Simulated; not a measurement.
# F6HfPb, a composed functional: a self-consistent calculation at fixed positions

Program: an electronic-structure code (development build), plane waves with its own PAW datasets. The cell is a known structure type with other elements put in, then strained and with its atoms displaced. It was generated, and needn't be a real material.

## Input

Lengths are in Å, energies in eV and positions fractional. Keys for the starting density, mixing and convergence are left out.

```yaml
crystal:
  lattice:
    - [4.713335, -0.011884, 0.005052]
    - [-0.572327, 4.553436, -0.021547]
    - [-0.553964, -0.633754, 4.573936]
  atoms:
    - { symbol: F, position: [0.270146, 0.26865, 0.866745] }
    - { symbol: F, position: [0.858238, 0.279803, 0.273211] }
    - { symbol: F, position: [0.27154, 0.861403, 0.261738] }
    - { symbol: F, position: [0.715921, 0.717497, 0.134208] }
    - { symbol: F, position: [0.727319, 0.146292, 0.737038] }
    - { symbol: F, position: [0.14753, 0.732152, 0.739352] }
    - { symbol: Hf, position: [0.490868, 0.494559, 0.497962] }
    - { symbol: Pb, position: [0.998435, 0.010726, 0.004949] }
kpoints:
  mp_grid: { grid: [4, 4, 4], shift: [0.5, 0.5, 0.0] }
magnetization:
  spin_polarized: false
scf:
  occupations: { method: fermi_dirac, width: 0.1022 }
  lower_state_search: "off"
hamiltonian:
  pseudopotentials: { kind: paw }
  xc: { exchange: { rpbe: 0.27, pbe: 0.73 }, correlation: pbe }
basis:
  ecutwfc: 420
```

## Result

- Free energy: -32483.5479 eV per cell, -4060.4435 eV per atom (its zero depends on the PAW datasets)
- Energy extrapolated to zero smearing: -32483.5215 eV per cell
- Valence electrons: 82
- k-points at the start of the run: 32
- Spin: not polarised

Electrons near each atom are the smooth valence density's integral over a sphere (radii in Å: F 0.96, Hf 1.40, Pb 1.40). The spheres may overlap, only waves up to 11 Å⁻¹ are summed, and the values aren't ionic charges.

| Atom | Electrons |
|---|---|
| F 1 | 6.85 |
| F 2 | 6.83 |
| F 3 | 6.81 |
| F 4 | 6.78 |
| F 5 | 6.82 |
| F 6 | 6.81 |
| Hf 7 | 23.51 |
| Pb 8 | 13.50 |

Long-wave Fourier components of the smooth valence density, as its integral over the cell times exp(-iG·r), in electrons:

| h k l | d, Å | Re | Im |
|---|---|---|---|
| 1 0 0 | 4.632 | -7.00 | -1.36 |
| 0 0 1 | 4.572 | -4.80 | -0.57 |
| 0 1 0 | 4.506 | -6.92 | -1.57 |
| 1 0 -1 | 3.500 | 19.2 | 0.52 |
| 1 -1 0 | 3.491 | 18.8 | 0.61 |
| 0 1 -1 | 3.465 | 19.5 | -0.06 |
| 1 0 1 | 3.053 | 28.7 | 0.80 |
| 1 1 0 | 3.020 | 29.2 | -0.35 |
| 0 1 1 | 3.003 | 28.8 | 1.00 |
| 1 -1 1 | 2.785 | -1.10 | -0.59 |
| 1 -1 -1 | 2.764 | -0.86 | 0.53 |
| 1 1 -1 | 2.764 | 0.23 | -2.13 |
| 1 1 1 | 2.330 | -31.0 | -1.81 |
| 2 0 0 | 2.316 | -0.33 | 0.98 |

This state isn't known to be the ground state.
